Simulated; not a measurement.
# CaOs2Si2, HSE06: a self-consistent calculation at fixed positions

Program: an electronic-structure code (development build), plane waves with its own PAW datasets. The cell is a known structure type with other elements put in, then strained and with its atoms displaced. It was generated, and needn't be a real material.

## Input

Lengths are in Å, energies in eV and positions fractional. Keys for the starting density, mixing and convergence are left out.

```yaml
crystal:
  lattice:
    - [0.031496, 4.087829, -0.045748]
    - [4.114388, 0.031496, 0.001735]
    - [2.07091, 2.113265, -4.857442]
  atoms:
    - { symbol: Ca, position: [0.975017, 0.951362, 0.996009] }
    - { symbol: Os, position: [0.73906, 0.217948, 0.49398], spin: 2.0 }
    - { symbol: Os, position: [0.215151, 0.760229, 0.519582], spin: 2.0 }
    - { symbol: Si, position: [0.39486, 0.402604, 0.249216] }
    - { symbol: Si, position: [0.551399, 0.59508, 0.785109] }
kpoints:
  mp_grid: { grid: [3, 3, 2], shift: [0, 0, 0] }
magnetization:
  spin_polarized: true
scf:
  occupations: { method: methfessel_paxton, width: 0.0579 }
hamiltonian:
  pseudopotentials: { kind: paw }
  xc: hse06
basis:
  ecutwfc: 420
```

## Result

The hybrid ran on the mesh above. Its free energy and density were then corrected to a 5×5×4 mesh, by adding the change that a PBE run showed between the two meshes.

- Free energy: -25863.7233 eV per cell, -5172.7447 eV per atom (its zero depends on the PAW datasets)
- Valence electrons: 50
- k-points at the start of the run: 10
- Spin: collinear
- Total spin moment of the cell: about 0.1 μB

Electrons near each atom are the smooth valence density's integral over a sphere (radii in Å: Ca 1.40, Os 1.40, Si 1.40). The spheres may overlap, only waves up to 11 Å⁻¹ are summed, and the values aren't ionic charges. The spin moments are the program's own, from other spheres that don't overlap.

| Atom | Electrons | Spin moment, μB |
|---|---|---|
| Ca 1 | 8.60 | 0.01 |
| Os 2 | 15.13 | 0.02 |
| Os 3 | 15.13 | 0.02 |
| Si 4 | 4.21 | 0.01 |
| Si 5 | 4.05 | 0.01 |

Long-wave Fourier components of the smooth valence density, as its integral over the cell times exp(-iG·r), in electrons:

| h k l | d, Å | Re | Im |
|---|---|---|---|
| 0 0 1 | 4.835 | -17.2 | 1.22 |
| 1 0 1 | 3.795 | 4.72 | 1.11 |
| 0 1 0 | 3.787 | 6.30 | 2.21 |
| 0 1 1 | 3.784 | -0.78 | 2.32 |
| 1 0 0 | 3.735 | 5.11 | 0.75 |
| 1 1 1 | 2.922 | -10.6 | -0.28 |
| 1 -1 0 | 2.877 | -9.75 | -1.77 |
| 1 0 2 | 2.559 | 4.34 | 0.87 |
| 0 1 -1 | 2.538 | 4.40 | 1.28 |
| 0 1 2 | 2.536 | 9.62 | 1.42 |
| 1 1 2 | 2.518 | 18.1 | 4.16 |
| 1 0 -1 | 2.504 | 2.86 | 0.30 |
| 1 -1 1 | 2.491 | 19.0 | -0.13 |
| 1 1 0 | 2.484 | 18.7 | 5.21 |

This state isn't known to be the ground state.
